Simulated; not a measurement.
# O6Hg3Cs6, PBE: a self-consistent calculation at fixed positions

Program: an electronic-structure code (development build), plane waves with its own PAW datasets. The cell is a slab in vacuum. It was generated, and needn't be a real material.

## Input

Lengths are in Å, energies in eV and positions fractional. Keys for the starting density, mixing and convergence are left out.

```yaml
crystal:
  lattice:
    - [4.342381, 0.0, 0.0]
    - [2.279199, 7.472167, 0.0]
    - [0.0, 0.0, 19.851363]
  atoms:
    - { symbol: O, position: [0.157208, 0.742749, 0.007005] }
    - { symbol: O, position: [0.040112, 0.922112, 0.227848] }
    - { symbol: O, position: [0.854759, 0.074758, 0.423999] }
    - { symbol: O, position: [0.75691, 0.453391, 0.153468] }
    - { symbol: O, position: [0.722147, 0.610372, 0.381491] }
    - { symbol: O, position: [0.679496, 0.761362, 0.58557] }
    - { symbol: Hg, position: [0.915152, 0.205336, 0.194251] }
    - { symbol: Hg, position: [0.873132, 0.344493, 0.404104] }
    - { symbol: Hg, position: [0.765963, 0.510451, 0.610759] }
    - { symbol: Cs, position: [0.312584, 0.368013, 0.063579] }
    - { symbol: Cs, position: [0.236453, 0.54431, 0.270144] }
    - { symbol: Cs, position: [0.140585, 0.745372, 0.4817] }
    - { symbol: Cs, position: [0.639768, 0.757073, 0.113245] }
    - { symbol: Cs, position: [0.53982, 0.975563, 0.334147] }
    - { symbol: Cs, position: [0.457403, 0.133273, 0.540854] }
kpoints:
  mp_grid: { grid: [4, 3, 1], shift: [0.5, 0.5, 0.0] }
magnetization:
  spin_polarized: false
scf:
  occupations: { method: fermi_dirac }
  lower_state_search: "off"
hamiltonian:
  pseudopotentials: { kind: paw }
  xc: pbe
basis:
  ecutwfc: 420
```

## Result

- Free energy: -78863.8420 eV per cell, -5257.5895 eV per atom (its zero depends on the PAW datasets)
- Energy extrapolated to zero smearing: -78863.6528 eV per cell
- Valence electrons: 150
- k-points at the start of the run: 6
- Spin: not polarised

Electrons near each atom are the smooth valence density's integral over a sphere (radii in Å: O 0.95, Hg 1.40, Cs 1.40). The spheres may overlap, only waves up to 11 Å⁻¹ are summed, and the values aren't ionic charges.

| Atom | Electrons |
|---|---|
| O 1 | 5.30 |
| O 2 | 5.44 |
| O 3 | 5.53 |
| O 4 | 5.59 |
| O 5 | 5.52 |
| O 6 | 5.54 |
| Hg 7 | 18.64 |
| Hg 8 | 18.64 |
| Hg 9 | 18.67 |
| Cs 10 | 6.71 |
| Cs 11 | 6.70 |
| Cs 12 | 6.73 |
| Cs 13 | 6.74 |
| Cs 14 | 6.75 |
| Cs 15 | 6.70 |

Long-wave Fourier components of the smooth valence density, as its integral over the cell times exp(-iG·r), in electrons:

| h k l | d, Å | Re | Im |
|---|---|---|---|
| 0 0 1 | 19.851 | -37.2 | -55.9 |
| 0 0 2 | 9.926 | 10.3 | -22.0 |
| 0 1 0 | 7.472 | -22.6 | -10.2 |
| 0 1 1 | 6.993 | -9.72 | -3.40 |
| 0 1 -1 | 6.993 | 26.2 | 9.99 |
| 0 0 3 | 6.617 | -4.85 | 2.23 |
| 0 1 2 | 5.970 | -2.45 | 23.8 |
| 0 1 -2 | 5.970 | -12.1 | -2.26 |
| 0 0 4 | 4.963 | -25.0 | 11.2 |
| 0 1 3 | 4.954 | -24.4 | 16.9 |
| 0 1 -3 | 4.954 | -5.74 | 11.9 |
| 1 1 0 | 4.186 | 9.39 | -33.3 |
| 1 0 0 | 4.154 | 22.9 | 38.3 |
| 0 1 4 | 4.134 | 50.0 | 12.9 |

This state isn't known to be the ground state.
